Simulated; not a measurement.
# Pb2CoTeSb6, PBE: a self-consistent calculation at fixed positions

Program: an electronic-structure code (development build), plane waves with its own PAW datasets. The cell is a known structure type with other elements put in, at an estimated volume. It was generated, and needn't be a real material.

## Input

Lengths are in Å, energies in eV and positions fractional. Keys for the starting density, mixing and convergence are left out.

```yaml
crystal:
  lattice:
    - [-3.460363, 3.460363, 4.892223]
    - [3.460363, -3.460363, 4.892223]
    - [3.460363, 3.460363, -4.892223]
  atoms:
    - { symbol: Pb, position: [0.25, 0.75, 0.5] }
    - { symbol: Pb, position: [0.75, 0.25, 0.5] }
    - { symbol: Co, position: [0.0, 0.0, 0.0] }
    - { symbol: Te, position: [0.5, 0.5, 0.0] }
    - { symbol: Sb, position: [0.26145, 0.26145, 0.5229] }
    - { symbol: Sb, position: [0.26145, 0.73855, 0.0] }
    - { symbol: Sb, position: [0.73855, 0.73855, 0.4771] }
    - { symbol: Sb, position: [0.73855, 0.26145, 0.0] }
    - { symbol: Sb, position: [0.2596, 0.2596, 0.0] }
    - { symbol: Sb, position: [0.7404, 0.7404, 0.0] }
kpoints:
  mp_grid: { grid: [3, 3, 4], shift: [0.0, 0.0, 0.5] }
magnetization:
  spin_polarized: false
scf:
  occupations: { method: fermi_dirac }
  lower_state_search: "off"
hamiltonian:
  pseudopotentials: { kind: paw }
  xc: pbe
basis:
  ecutwfc: 420
```

## Result

- Free energy: -74808.9439 eV per cell, -7480.8944 eV per atom (its zero depends on the PAW datasets)
- Energy extrapolated to zero smearing: -74808.8034 eV per cell
- Valence electrons: 151
- k-points at the start of the run: 12
- Spin: not polarised

Electrons near each atom are the smooth valence density's integral over a sphere (radii in Å: Pb 1.40, Co 1.39, Te 1.40, Sb 1.40). The spheres may overlap, only waves up to 11 Å⁻¹ are summed, and the values aren't ionic charges.

| Atom | Electrons |
|---|---|
| Pb 1 | 11.91 |
| Pb 2 | 11.91 |
| Co 3 | 16.92 |
| Te 4 | 15.69 |
| Sb 5 | 13.42 |
| Sb 6 | 13.42 |
| Sb 7 | 13.42 |
| Sb 8 | 13.42 |
| Sb 9 | 13.41 |
| Sb 10 | 13.41 |

Long-wave Fourier components of the smooth valence density, as its integral over the cell times exp(-iG·r), in electrons:

| h k l | d, Å | Re | Im |
|---|---|---|---|
| 0 1 0 | 5.650 | -3.00 | 0.00 |
| 0 1 -1 | 5.650 | -3.00 | 0.00 |
| 1 0 0 | 5.650 | -3.00 | 0.00 |
| 1 0 -1 | 5.650 | -3.00 | 0.00 |
| 0 0 1 | 4.894 | 30.4 | 0.00 |
| 1 -1 0 | 4.894 | 30.4 | 0.00 |
| 1 1 -1 | 4.892 | 30.4 | 0.00 |
| 1 -1 1 | 3.460 | 21.6 | 0.00 |
| 1 -1 -1 | 3.460 | 21.6 | 0.00 |
| 0 2 -1 | 3.460 | 21.5 | 0.00 |
| 1 1 -2 | 3.460 | 21.5 | 0.00 |
| 2 0 -1 | 3.460 | 21.5 | 0.00 |
| 1 1 0 | 3.460 | 21.5 | 0.00 |
| 0 1 1 | 2.951 | 4.78 | 0.00 |

This state isn't known to be the ground state.
